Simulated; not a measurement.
# H2Mg4Pt5, r2SCAN: a self-consistent calculation at fixed positions

Program: an electronic-structure code (development build), plane waves with its own PAW datasets. The cell is a known structure type with other elements put in, at an estimated volume. It was generated, and needn't be a real material.

## Input

Lengths are in Å, energies in eV and positions fractional. Keys for the starting density, mixing and convergence are left out.

```yaml
crystal:
  lattice:
    - [3.396994, 0.0, 0.0]
    - [-1.698497, 2.941888, 0.0]
    - [0.0, 0.0, 13.777442]
  atoms:
    - { symbol: H, position: [0.3333, 0.6667, 0.4697] }
    - { symbol: H, position: [0.6667, 0.3333, 0.5303] }
    - { symbol: Mg, position: [0.0, 0.0, 0.6987] }
    - { symbol: Mg, position: [0.0, 0.0, 0.3013] }
    - { symbol: Mg, position: [0.6667, 0.3333, 0.9001] }
    - { symbol: Mg, position: [0.3333, 0.6667, 0.0999] }
    - { symbol: Pt, position: [0.6667, 0.3333, 0.1998] }
    - { symbol: Pt, position: [0.3333, 0.6667, 0.8002] }
    - { symbol: Pt, position: [0.3333, 0.6667, 0.3896] }
    - { symbol: Pt, position: [0.6667, 0.3333, 0.6104] }
    - { symbol: Pt, position: [0.0, 0.0, 0.0] }
kpoints:
  mp_grid: { grid: [6, 6, 2], shift: [0.0, 0.0, 0.0] }
magnetization:
  spin_polarized: false
scf:
  occupations: { method: fermi_dirac }
  lower_state_search: "off"
hamiltonian:
  pseudopotentials: { kind: paw }
  xc: r2scan
basis:
  ecutwfc: 500
```

## Result

- Free energy: -70408.4741 eV per cell, -6400.7704 eV per atom (its zero depends on the PAW datasets)
- Energy extrapolated to zero smearing: -70408.4377 eV per cell
- Valence electrons: 132
- k-points at the start of the run: 26
- Spin: not polarised

Electrons near each atom are the smooth valence density's integral over a sphere (radii in Å: H 0.66, Mg 1.40, Pt 1.40). The spheres may overlap, only waves up to 11 Å⁻¹ are summed, and the values aren't ionic charges.

| Atom | Electrons |
|---|---|
| H 1 | 1.65 |
| H 2 | 1.65 |
| Mg 3 | 10.38 |
| Mg 4 | 10.38 |
| Mg 5 | 10.13 |
| Mg 6 | 10.13 |
| Pt 7 | 17.38 |
| Pt 8 | 17.38 |
| Pt 9 | 17.70 |
| Pt 10 | 17.70 |
| Pt 11 | 17.38 |

Long-wave Fourier components of the smooth valence density, as its integral over the cell times exp(-iG·r), in electrons:

| h k l | d, Å | Re | Im |
|---|---|---|---|
| 0 0 1 | 13.777 | 9.15 | 0.00 |
| 0 0 2 | 6.889 | -11.3 | 0.00 |
| 0 0 3 | 4.593 | 12.3 | 0.00 |
| 0 0 4 | 3.444 | -10.2 | 0.00 |
| 0 1 0 | 2.942 | -4.22 | 0.00 |
| 1 0 0 | 2.942 | -4.22 | 0.00 |
| 1 -1 0 | 2.942 | -4.26 | 0.00 |
| 0 1 1 | 2.877 | 7.40 | 0.00 |
| 0 1 -1 | 2.877 | 4.27 | 0.00 |
| 1 0 1 | 2.877 | 4.27 | 0.00 |
| 1 0 -1 | 2.877 | 7.40 | 0.00 |
| 1 -1 1 | 2.877 | 7.40 | 0.00 |
| 1 -1 -1 | 2.877 | 4.27 | 0.00 |
| 0 0 5 | 2.756 | 21.3 | 0.00 |

This state isn't known to be the ground state.
